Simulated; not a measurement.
# AgZn2Au, a composed functional: a self-consistent calculation at fixed positions

Program: an electronic-structure code (development build), plane waves with its own PAW datasets. The cell is a known structure type with other elements put in, at an estimated volume. It was generated, and needn't be a real material.

## Input

Lengths are in Å, energies in eV and positions fractional. Keys for the starting density, mixing and convergence are left out.

```yaml
crystal:
  lattice:
    - [0.0, 3.091995, 3.091995]
    - [3.091995, 0.0, 3.091995]
    - [3.091995, 3.091995, 0.0]
  atoms:
    - { symbol: Ag, position: [0.0, 0.0, 0.0] }
    - { symbol: Zn, position: [0.25, 0.25, 0.25] }
    - { symbol: Zn, position: [0.75, 0.75, 0.75] }
    - { symbol: Au, position: [0.5, 0.5, 0.5] }
kpoints:
  mp_grid: { grid: [5, 5, 5], shift: [0.0, 0.0, 0.0] }
magnetization:
  spin_polarized: false
scf:
  occupations: { method: fermi_dirac }
  lower_state_search: "off"
hamiltonian:
  pseudopotentials: { kind: paw }
  xc:
    exchange: { pbe: { weight: 1.0, kappa: 0.795, mu: 0.1762 } }
    correlation: pbesol
basis:
  ecutwfc: 420
```

## Result

- Free energy: -27271.1430 eV per cell, -6817.7857 eV per atom (its zero depends on the PAW datasets)
- Energy extrapolated to zero smearing: -27271.1228 eV per cell
- Valence electrons: 62
- k-points at the start of the run: 10
- Spin: not polarised

Electrons near each atom are the smooth valence density's integral over a sphere (radii in Å: Ag 1.40, Zn 1.40, Au 1.40). The spheres may overlap, only waves up to 11 Å⁻¹ are summed, and the values aren't ionic charges.

| Atom | Electrons |
|---|---|
| Ag 1 | 18.17 |
| Zn 2 | 11.50 |
| Zn 3 | 11.50 |
| Au 4 | 17.93 |

Long-wave Fourier components of the smooth valence density, as its integral over the cell times exp(-iG·r), in electrons:

| h k l | d, Å | Re | Im |
|---|---|---|---|
| 0 0 1 | 3.570 | 0.71 | 0.00 |
| 0 1 0 | 3.570 | 0.71 | 0.00 |
| 1 0 0 | 3.570 | 0.71 | 0.00 |
| 1 1 1 | 3.570 | 0.71 | 0.00 |
| 0 1 1 | 3.092 | 7.77 | 0.00 |
| 1 0 1 | 3.092 | 7.77 | 0.00 |
| 1 1 0 | 3.092 | 7.77 | 0.00 |
| 0 1 -1 | 2.186 | 31.1 | 0.00 |
| 1 0 -1 | 2.186 | 31.1 | 0.00 |
| 1 1 2 | 2.186 | 31.1 | 0.00 |
| 1 -1 0 | 2.186 | 31.1 | 0.00 |
| 1 2 1 | 2.186 | 31.1 | 0.00 |
| 2 1 1 | 2.186 | 31.1 | 0.00 |
| 0 1 2 | 1.865 | 1.35 | 0.00 |

This state isn't known to be the ground state.
